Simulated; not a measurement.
# WCu2S4, r2SCAN +U with spin-orbit coupling: a self-consistent calculation at fixed positions

Program: an electronic-structure code (development build), plane waves with its own PAW datasets. The cell is strained, with displaced atoms. It was generated, and needn't be a real material.

## Input

Lengths are in Å, energies in eV and positions fractional. Keys for the starting density, mixing and convergence are left out.

```yaml
crystal:
  lattice:
    - [0.001297, 5.440862, -0.063536]
    - [5.383617, 0.001297, -0.035491]
    - [2.725275, 2.779831, -4.975181]
  atoms:
    - { symbol: W, position: [0.994992, 0.006242, 0.000878], spin: 1, spin_axis: [0.43141, 0.44004, -0.78756] }
    - { symbol: Cu, position: [0.987542, 0.526413, 0.999951], spin: 1, spin_axis: [0.43141, 0.44004, -0.78756] }
    - { symbol: Cu, position: [0.493418, 0.005488, 0.989089], spin: 1, spin_axis: [0.43141, 0.44004, -0.78756] }
    - { symbol: S, position: [0.344668, 0.322583, 0.796504] }
    - { symbol: S, position: [0.628662, 0.120787, 0.241644] }
    - { symbol: S, position: [0.895552, 0.88194, 0.752186] }
    - { symbol: S, position: [0.101973, 0.662825, 0.223732] }
kpoints:
  mp_grid: { grid: [4, 4, 4], shift: [0.5, 0.0, 0.5] }
magnetization:
  noncollinear: true
  spin_orbit: true
scf:
  occupations: { method: fermi_dirac }
hamiltonian:
  pseudopotentials: { kind: paw_fr }
  xc: r2scan
  hubbard:
    projectors: all-electron-ortho-atomic
    sites: [{ species: Cu, l: d, u_eff: 3.3 }]
basis:
  ecutwfc: 500
```

## Result

- Free energy: -27255.2772 eV per cell, -3893.6110 eV per atom (its zero depends on the PAW datasets)
- Energy extrapolated to zero smearing: -27255.2771 eV per cell
- Valence electrons: 76
- k-points at the start of the run: 64
- Spin: spinor wavefunctions, with every site's spin moment under 0.01 μB

Electrons near each atom are the smooth valence density's integral over a sphere (radii in Å: W 1.40, Cu 1.40, S 1.32). The spheres may overlap, only waves up to 11 Å⁻¹ are summed, and the values aren't ionic charges.

| Atom | Electrons |
|---|---|
| W 1 | 13.55 |
| Cu 2 | 19.23 |
| Cu 3 | 19.26 |
| S 4 | 6.02 |
| S 5 | 5.56 |
| S 6 | 5.64 |
| S 7 | 5.88 |

Eigenvalues of the Hubbard occupation matrices (spin and orbital together):

- Cu 2 3d: 0.95 0.95 0.97 0.97 0.98 0.98 0.98 0.98 0.99 0.99
- Cu 3 3d: 0.95 0.95 0.97 0.97 0.98 0.98 0.99 0.99 0.99 0.99

Long-wave Fourier components of the smooth valence density, as the integral over the cell of the density times exp(-iG·r), in electrons:

| h k l | d, Å | Re | Im |
|---|---|---|---|
| 0 0 1 | 4.924 | 46.9 | 0.99 |
| 1 0 1 | 4.810 | 11.7 | -0.82 |
| 0 1 1 | 4.750 | 11.4 | 2.73 |
| 1 0 0 | 4.715 | 11.9 | 0.58 |
| 0 1 0 | 4.697 | 12.8 | 1.57 |
| 1 1 1 | 3.827 | -22.5 | 0.38 |
| 1 -1 0 | 3.826 | -22.0 | -6.44 |
| 1 1 2 | 3.061 | -21.5 | -11.7 |
| 1 -1 1 | 3.032 | -21.3 | 4.73 |
| 1 -1 -1 | 3.011 | -21.0 | -13.6 |
| 1 1 0 | 2.984 | -22.4 | 11.1 |
| 1 0 2 | 2.841 | 6.84 | -2.59 |
| 0 1 2 | 2.820 | 7.10 | 3.04 |
| 0 1 -1 | 2.787 | 5.64 | 0.08 |

This state isn't known to be the ground state.
